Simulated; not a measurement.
# Cr4Sn8, PBE with spin-orbit coupling: a self-consistent calculation at fixed positions

Program: an electronic-structure code (development build), plane waves with its own PAW datasets. The cell is strained, with displaced atoms. It was generated, and needn't be a real material.

## Input

Lengths are in Å, energies in eV and positions fractional. Keys for the starting density, mixing and convergence are left out.

```yaml
crystal:
  lattice:
    - [-0.094266, 5.667479, 0.037075]
    - [0.176295, -2.770615, 9.80187]
    - [4.557219, 2.751812, 0.084468]
  atoms:
    - { symbol: Cr, position: [0.13075, 0.270319, 0.927521] }
    - { symbol: Cr, position: [0.882817, 0.776939, 0.962704] }
    - { symbol: Cr, position: [0.151812, 0.225289, 0.454906] }
    - { symbol: Cr, position: [0.392485, 0.754142, 0.486006] }
    - { symbol: Sn, position: [0.434447, 0.847073, 0.981274] }
    - { symbol: Sn, position: [0.622505, 0.169831, 0.951412] }
    - { symbol: Sn, position: [0.83389, 0.646908, 0.519961] }
    - { symbol: Sn, position: [0.630863, 0.350017, 0.52626] }
    - { symbol: Sn, position: [0.836403, 0.99742, 0.331494] }
    - { symbol: Sn, position: [0.097797, 0.996415, 0.706337] }
    - { symbol: Sn, position: [0.367635, 0.471457, 0.15387] }
    - { symbol: Sn, position: [0.016048, 0.475149, 0.869144] }
kpoints:
  mp_grid: { grid: [4, 2, 4], shift: [0.5, 0.5, 0.5] }
magnetization:
  noncollinear: true
  spin_orbit: true
scf:
  occupations: { method: gaussian, width: 0.0689 }
hamiltonian:
  pseudopotentials: { kind: paw_fr }
  xc: pbe
basis:
  ecutwfc: 420
```

## Result

- Free energy: -61716.9309 eV per cell, -5143.0776 eV per atom (its zero depends on the PAW datasets)
- Energy extrapolated to zero smearing: -61716.9147 eV per cell
- Valence electrons: 168
- k-points at the start of the run: 16
- Spin: spinor wavefunctions, with every site's spin moment under 0.01 μB

Electrons near each atom are the smooth valence density's integral over a sphere (radii in Å: Cr 1.40, Sn 1.40). The spheres may overlap, only waves up to 11 Å⁻¹ are summed, and the values aren't ionic charges.

| Atom | Electrons |
|---|---|
| Cr 1 | 13.60 |
| Cr 2 | 13.35 |
| Cr 3 | 13.37 |
| Cr 4 | 13.09 |
| Sn 5 | 12.24 |
| Sn 6 | 12.29 |
| Sn 7 | 12.23 |
| Sn 8 | 12.32 |
| Sn 9 | 12.27 |
| Sn 10 | 12.40 |
| Sn 11 | 12.26 |
| Sn 12 | 12.30 |

Long-wave Fourier components of the smooth valence density, as its integral over the cell times exp(-iG·r), in electrons:

| h k l | d, Å | Re | Im |
|---|---|---|---|
| 0 1 0 | 9.817 | 1.57 | -4.69 |
| 0 2 0 | 4.908 | -19.0 | 13.0 |
| 1 -1 0 | 4.758 | 14.8 | 9.87 |
| 1 0 0 | 4.751 | 12.6 | -3.13 |
| 1 0 1 | 4.645 | 3.50 | 11.9 |
| 0 0 1 | 4.601 | 3.92 | 11.2 |
| 1 -1 1 | 4.590 | 5.34 | 0.84 |
| 0 1 1 | 4.211 | 2.70 | -0.65 |
| 0 1 -1 | 4.122 | -1.01 | -3.68 |
| 1 -2 0 | 3.928 | 0.63 | 14.5 |
| 1 1 0 | 3.917 | -6.80 | -2.75 |
| 1 1 1 | 3.893 | -4.47 | 9.64 |
| 1 -2 1 | 3.798 | -7.44 | -23.5 |
| 0 2 1 | 3.404 | 1.14 | 7.37 |

A later search on this cell and these settings reached a state 76 meV per atom lower, so the state above isn't the ground state.
